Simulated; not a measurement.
# Pt2Sn2Hf2, PBEsol: a self-consistent calculation at fixed positions

Program: an electronic-structure code (development build), plane waves with its own PAW datasets. The cell is strained, with displaced atoms. It was generated, and needn't be a real material.

## Input

Lengths are in Å, energies in eV and positions fractional. Keys for the starting density, mixing and convergence are left out.

```yaml
crystal:
  lattice:
    - [-3.052372, 0.00457, 3.053135]
    - [3.044306, 0.004083, 3.045069]
    - [-0.000487, 6.096785, 0.008652]
  atoms:
    - { symbol: Pt, position: [0.982886, 0.008909, 0.512094] }
    - { symbol: Pt, position: [0.510573, 0.507619, 0.999726] }
    - { symbol: Sn, position: [0.980614, 0.004989, 0.017516] }
    - { symbol: Sn, position: [0.493154, 0.501668, 0.5093] }
    - { symbol: Hf, position: [0.021926, 0.508309, 0.251029] }
    - { symbol: Hf, position: [0.494352, 0.980913, 0.761341] }
kpoints:
  mp_grid: { grid: [4, 4, 3], shift: [0.0, 0.5, 0.5] }
magnetization:
  spin_polarized: false
scf:
  occupations: { method: methfessel_paxton, width: 0.0556 }
  lower_state_search: "off"
hamiltonian:
  pseudopotentials: { kind: paw }
  xc: pbesol
basis:
  ecutwfc: 420
```

## Result

- Free energy: -67863.0002 eV per cell, -11310.5000 eV per atom (its zero depends on the PAW datasets)
- Energy extrapolated to zero smearing: -67863.0004 eV per cell
- Valence electrons: 116
- k-points at the start of the run: 24
- Spin: not polarised

Electrons near each atom are the smooth valence density's integral over a sphere (radii in Å: Pt 1.40, Sn 1.40, Hf 1.40). The spheres may overlap, only waves up to 11 Å⁻¹ are summed, and the values aren't ionic charges.

| Atom | Electrons |
|---|---|
| Pt 1 | 17.20 |
| Pt 2 | 17.27 |
| Sn 3 | 12.73 |
| Sn 4 | 12.69 |
| Hf 5 | 24.58 |
| Hf 6 | 24.62 |

Long-wave Fourier components of the smooth valence density, as the integral over the cell of the density times exp(-iG·r), in electrons:

| h k l | d, Å | Re | Im |
|---|---|---|---|
| 0 0 1 | 6.097 | 1.50 | 0.56 |
| 1 0 0 | 4.317 | -0.29 | -0.39 |
| 0 1 0 | 4.306 | -0.12 | 3.29 |
| 1 0 1 | 3.527 | -9.66 | -37.7 |
| 0 1 1 | 3.520 | -6.05 | 38.5 |
| 1 0 -1 | 3.520 | -5.79 | 39.6 |
| 0 1 -1 | 3.514 | -3.48 | -36.3 |
| 1 1 0 | 3.049 | 3.69 | 0.93 |
| 0 0 2 | 3.048 | 3.05 | -1.66 |
| 1 -1 0 | 3.048 | 3.16 | 6.34 |
| 1 1 1 | 2.730 | 4.49 | -1.10 |
| 1 -1 1 | 2.727 | -1.02 | -0.56 |
| 1 -1 -1 | 2.726 | -0.99 | -1.38 |
| 1 1 -1 | 2.724 | -6.74 | -1.73 |

This state isn't known to be the ground state.
